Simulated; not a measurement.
# Yb2Cd2Si2, r2SCAN: a self-consistent calculation at fixed positions

Program: an electronic-structure code (development build), plane waves with its own PAW datasets. The cell is a known structure type with other elements put in, then strained and with its atoms displaced. It was generated, and needn't be a real material.

## Input

Lengths are in Å, energies in eV and positions fractional. Keys for the starting density, mixing and convergence are left out.

```yaml
crystal:
  lattice:
    - [2.122027, 3.783672, 0.050257]
    - [-2.127236, 3.786679, -0.004885]
    - [0.095463, 0.045351, 7.764042]
  atoms:
    - { symbol: Yb, position: [0.983063, 0.998703, 0.00266] }
    - { symbol: Yb, position: [0.992473, 0.935034, 0.493811] }
    - { symbol: Cd, position: [0.280245, 0.330932, 0.232965] }
    - { symbol: Cd, position: [0.642029, 0.687628, 0.737145] }
    - { symbol: Si, position: [0.270537, 0.459426, 0.70437] }
    - { symbol: Si, position: [0.667726, 0.611404, 0.20193] }
kpoints:
  mp_grid: { grid: [5, 5, 3], shift: [0.0, 0.0, 0.5] }
magnetization:
  spin_polarized: true
scf:
  occupations: { method: fermi_dirac }
hamiltonian:
  pseudopotentials: { kind: paw }
  xc: r2scan
basis:
  ecutwfc: 500
```

## Result

- Free energy: -45426.6549 eV per cell, -7571.1091 eV per atom (its zero depends on the PAW datasets)
- Energy extrapolated to zero smearing: -45426.5628 eV per cell
- Valence electrons: 96
- k-points at the start of the run: 38
- Spin: collinear, with every site's spin moment under 0.01 μB

Electrons near each atom are the smooth valence density's integral over a sphere (radii in Å: Yb 1.40, Cd 1.40, Si 1.40). The spheres may overlap, only waves up to 11 Å⁻¹ are summed, and the values aren't ionic charges.

| Atom | Electrons |
|---|---|
| Yb 1 | 22.11 |
| Yb 2 | 22.19 |
| Cd 3 | 19.15 |
| Cd 4 | 19.15 |
| Si 5 | 3.72 |
| Si 6 | 3.58 |

Long-wave Fourier components of the smooth valence density, as its integral over the cell times exp(-iG·r), in electrons:

| h k l | d, Å | Re | Im |
|---|---|---|---|
| 0 0 1 | 7.762 | 0.55 | -1.17 |
| 0 0 2 | 3.881 | 3.66 | -7.23 |
| 1 1 0 | 3.785 | 15.3 | 6.74 |
| 0 1 0 | 3.707 | 18.7 | 8.97 |
| 1 0 0 | 3.702 | 23.0 | -0.54 |
| 1 1 1 | 3.418 | 20.4 | -1.38 |
| 1 1 -1 | 3.386 | -18.3 | -7.94 |
| 1 0 1 | 3.378 | -22.4 | -7.31 |
| 0 1 -1 | 3.367 | 25.6 | -9.13 |
| 0 1 1 | 3.324 | -23.0 | -8.53 |
| 1 0 -1 | 3.306 | 22.6 | 6.18 |
| 1 1 2 | 2.726 | 44.2 | 15.2 |
| 1 0 2 | 2.717 | 40.1 | 7.54 |
| 0 1 -2 | 2.703 | 41.8 | 1.78 |

This state isn't known to be the ground state.
